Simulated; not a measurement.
# Ca2IrPd, a composed functional: a self-consistent calculation at fixed positions

Program: an electronic-structure code (development build), plane waves with its own PAW datasets. The cell is a known structure type with other elements put in, then strained and with its atoms displaced. It was generated, and needn't be a real material.

## Input

Lengths are in Å, energies in eV and positions fractional. Keys for the starting density, mixing and convergence are left out.

```yaml
crystal:
  lattice:
    - [-0.015959, 3.588973, 3.577107]
    - [3.553213, -0.010339, 3.571487]
    - [3.563803, 3.593944, -0.020929]
  atoms:
    - { symbol: Ca, position: [0.723117, 0.714474, 0.795768] }
    - { symbol: Ca, position: [0.211179, 0.252786, 0.28249] }
    - { symbol: Ir, position: [0.547499, 0.463623, 0.513876] }
    - { symbol: Pd, position: [0.010245, 0.016784, 0.955462] }
kpoints:
  mp_grid: { grid: [3, 3, 3], shift: [0, 0, 0] }
magnetization:
  spin_polarized: false
scf:
  occupations: { method: fermi_dirac }
hamiltonian:
  pseudopotentials: { kind: paw }
  xc: { exchange: pbe, correlation: pbe, exx: { coeff: 0.064 } }
basis:
  ecutwfc: 420
```

## Result

The hybrid ran on the mesh above. Its free energy and density were then corrected to a 4×4×4 mesh, by adding the change that a PBE run showed between the two meshes.

- Free energy: -22543.4549 eV per cell, -5635.8637 eV per atom (its zero depends on the PAW datasets)
- Valence electrons: 55
- k-points at the start of the run: 14
- Spin: not polarised

Electrons near each atom are the smooth valence density's integral over a sphere (radii in Å: Ca 1.40, Ir 1.40, Pd 1.40). The spheres may overlap, only waves up to 11 Å⁻¹ are summed, and the values aren't ionic charges.

| Atom | Electrons |
|---|---|
| Ca 1 | 8.54 |
| Ca 2 | 8.55 |
| Ir 3 | 15.78 |
| Pd 4 | 17.16 |

Long-wave Fourier components of the smooth valence density, as its integral over the cell times exp(-iG·r), in electrons:

| h k l | d, Å | Re | Im |
|---|---|---|---|
| 0 0 1 | 4.151 | 1.48 | 4.92 |
| 1 0 0 | 4.143 | 2.49 | 3.00 |
| 0 1 0 | 4.134 | 0.01 | -4.59 |
| 1 1 1 | 4.119 | 2.08 | 3.62 |
| 1 0 1 | 3.597 | 10.9 | -1.08 |
| 1 1 0 | 3.585 | 12.5 | -7.02 |
| 0 1 1 | 3.566 | 11.9 | 5.78 |
| 0 1 -1 | 2.544 | 26.1 | 2.03 |
| 1 0 -1 | 2.538 | 26.1 | -0.95 |
| 1 -1 0 | 2.534 | 26.5 | -2.77 |
| 2 1 1 | 2.534 | 26.6 | -0.63 |
| 1 1 2 | 2.530 | 26.6 | 0.08 |
| 1 2 1 | 2.519 | 27.4 | 2.17 |
| 1 0 2 | 2.170 | 0.57 | 7.23 |

This state isn't known to be the ground state.
